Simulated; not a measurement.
# ReO6Sr2Zn, a composed functional: a self-consistent calculation at fixed positions

Program: an electronic-structure code (development build), plane waves with its own PAW datasets. The cell is a slab in vacuum. It was generated, and needn't be a real material.

## Input

Lengths are in Å, energies in eV and positions fractional. Keys for the starting density, mixing and convergence are left out.

```yaml
crystal:
  lattice:
    - [5.725315, 0.0, 0.0]
    - [-2.779085, -4.884588, 0.0]
    - [0.0, 0.0, 12.100318]
  atoms:
    - { symbol: Re, position: [0.386191, 0.641184, 0.15884] }
    - { symbol: O, position: [0.038355, 0.483063, 0.224018] }
    - { symbol: O, position: [0.700573, 0.821767, 0.045376] }
    - { symbol: O, position: [0.243496, 0.266755, 0.064402] }
    - { symbol: O, position: [0.557308, 0.519463, 0.245836] }
    - { symbol: O, position: [0.467615, 0.933523, 0.221686] }
    - { symbol: O, position: [0.208664, 0.736676, 0.046437] }
    - { symbol: Sr, position: [0.03297, 0.951607, 0.25225] }
    - { symbol: Sr, position: [0.671058, 0.310043, 0.047304] }
    - { symbol: Zn, position: [0.688899, 0.284344, 0.333489] }
kpoints:
  mp_grid: { grid: [4, 4, 1], shift: [0.0, 0.5, 0.0] }
magnetization:
  spin_polarized: false
scf:
  occupations: { method: fermi_dirac }
  lower_state_search: "off"
hamiltonian:
  pseudopotentials: { kind: paw }
  xc: { exchange: pbe, correlation: pbe }
basis:
  ecutwfc: 420
```

## Result

- Free energy: -24680.1566 eV per cell, -2468.0157 eV per atom (its zero depends on the PAW datasets)
- Energy extrapolated to zero smearing: -24680.0661 eV per cell
- Valence electrons: 83
- k-points at the start of the run: 8
- Spin: not polarised

Electrons near each atom are the smooth valence density's integral over a sphere (radii in Å: Re 1.40, O 0.95, Sr 1.40, Zn 1.40). The spheres may overlap, only waves up to 11 Å⁻¹ are summed, and the values aren't ionic charges.

| Atom | Electrons |
|---|---|
| Re 1 | 15.22 |
| O 2 | 5.70 |
| O 3 | 5.50 |
| O 4 | 5.54 |
| O 5 | 5.80 |
| O 6 | 5.95 |
| O 7 | 5.57 |
| Sr 8 | 7.97 |
| Sr 9 | 8.01 |
| Zn 10 | 11.11 |

Long-wave Fourier components of the smooth valence density, as its integral over the cell times exp(-iG·r), in electrons:

| h k l | d, Å | Re | Im |
|---|---|---|---|
| 0 0 1 | 12.100 | 29.9 | -57.4 |
| 0 0 2 | 6.050 | -14.4 | -20.7 |
| 1 0 0 | 4.976 | -14.1 | 0.57 |
| 1 -1 0 | 4.903 | -8.27 | 2.30 |
| 0 1 0 | 4.885 | -9.81 | 1.66 |
| 1 0 1 | 4.602 | -6.07 | 1.13 |
| 1 0 -1 | 4.602 | -5.65 | -18.1 |
| 1 -1 1 | 4.544 | 4.25 | 13.9 |
| 1 -1 -1 | 4.544 | -0.21 | 1.57 |
| 0 1 1 | 4.529 | -2.08 | 16.4 |
| 0 1 -1 | 4.529 | -5.54 | 1.23 |
| 0 0 3 | 4.033 | 6.87 | 1.06 |
| 1 0 2 | 3.843 | -13.6 | 6.33 |
| 1 0 -2 | 3.843 | 16.2 | -5.15 |

This state isn't known to be the ground state.
